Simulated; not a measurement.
# RuYO2, r2SCAN with spin-orbit coupling: a self-consistent calculation at fixed positions

Program: an electronic-structure code (development build), plane waves with its own PAW datasets. The cell is a known structure type with other elements put in, then strained and with its atoms displaced. It was generated, and needn't be a real material.

## Input

Lengths are in Å, energies in eV and positions fractional. Keys for the starting density, mixing and convergence are left out.

```yaml
crystal:
  lattice:
    - [1.59963, 2.700779, 0.075227]
    - [-1.731363, 2.776835, 0.037955]
    - [0.111797, -1.706849, 5.636998]
  atoms:
    - { symbol: Ru, position: [0.47447, 0.481455, 0.484522], spin: 2, spin_axis: [0.01898, -0.28975, 0.95691] }
    - { symbol: "Y", position: [0.951044, 0.025384, 0.998185] }
    - { symbol: O, position: [0.223497, 0.267073, 0.716875] }
    - { symbol: O, position: [0.769059, 0.749415, 0.311103] }
kpoints:
  mp_grid: { grid: [6, 6, 3], shift: [0.0, 0.0, 0.0] }
magnetization:
  noncollinear: true
  spin_orbit: true
scf:
  occupations: { method: fermi_dirac }
hamiltonian:
  pseudopotentials: { kind: paw_fr }
  xc: r2scan
basis:
  ecutwfc: 500
```

## Result

- Free energy: -10876.7089 eV per cell, -2719.1772 eV per atom (its zero depends on the PAW datasets)
- Energy extrapolated to zero smearing: -10876.6737 eV per cell
- Valence electrons: 39
- k-points at the start of the run: 108
- Spin: spinor wavefunctions, with every site's spin moment under 0.01 μB

Electrons near each atom are the smooth valence density's integral over a sphere (radii in Å: Ru 1.40, Y 1.40, O 0.95). The spheres may overlap, only waves up to 11 Å⁻¹ are summed, and the values aren't ionic charges.

| Atom | Electrons |
|---|---|
| Ru 1 | 15.15 |
| Y 2 | 8.99 |
| O 3 | 5.69 |
| O 4 | 5.70 |

Long-wave Fourier components of the smooth valence density, as its integral over the cell times exp(-iG·r), in electrons:

| h k l | d, Å | Re | Im |
|---|---|---|---|
| 0 0 1 | 5.670 | -8.25 | -0.93 |
| 0 1 0 | 2.864 | -4.80 | -1.90 |
| 0 0 2 | 2.835 | 6.86 | 3.15 |
| 1 0 0 | 2.767 | -3.17 | 0.01 |
| 0 1 -1 | 2.748 | 5.70 | -0.94 |
| 1 1 -1 | 2.682 | -2.38 | -0.80 |
| 1 1 0 | 2.636 | 4.48 | 3.26 |
| 1 0 -1 | 2.614 | 4.68 | 0.92 |
| 0 1 1 | 2.400 | 18.5 | 0.06 |
| 1 0 1 | 2.376 | 17.6 | 2.70 |
| 1 1 -2 | 2.257 | 16.5 | 1.88 |
| 0 1 -2 | 2.208 | 0.63 | 0.46 |
| 1 1 1 | 2.177 | -0.46 | -2.25 |
| 1 0 -2 | 2.111 | -0.69 | 1.68 |

A later search on this cell and these settings reached a state 1.4 meV per atom lower, so the state above isn't the ground state.
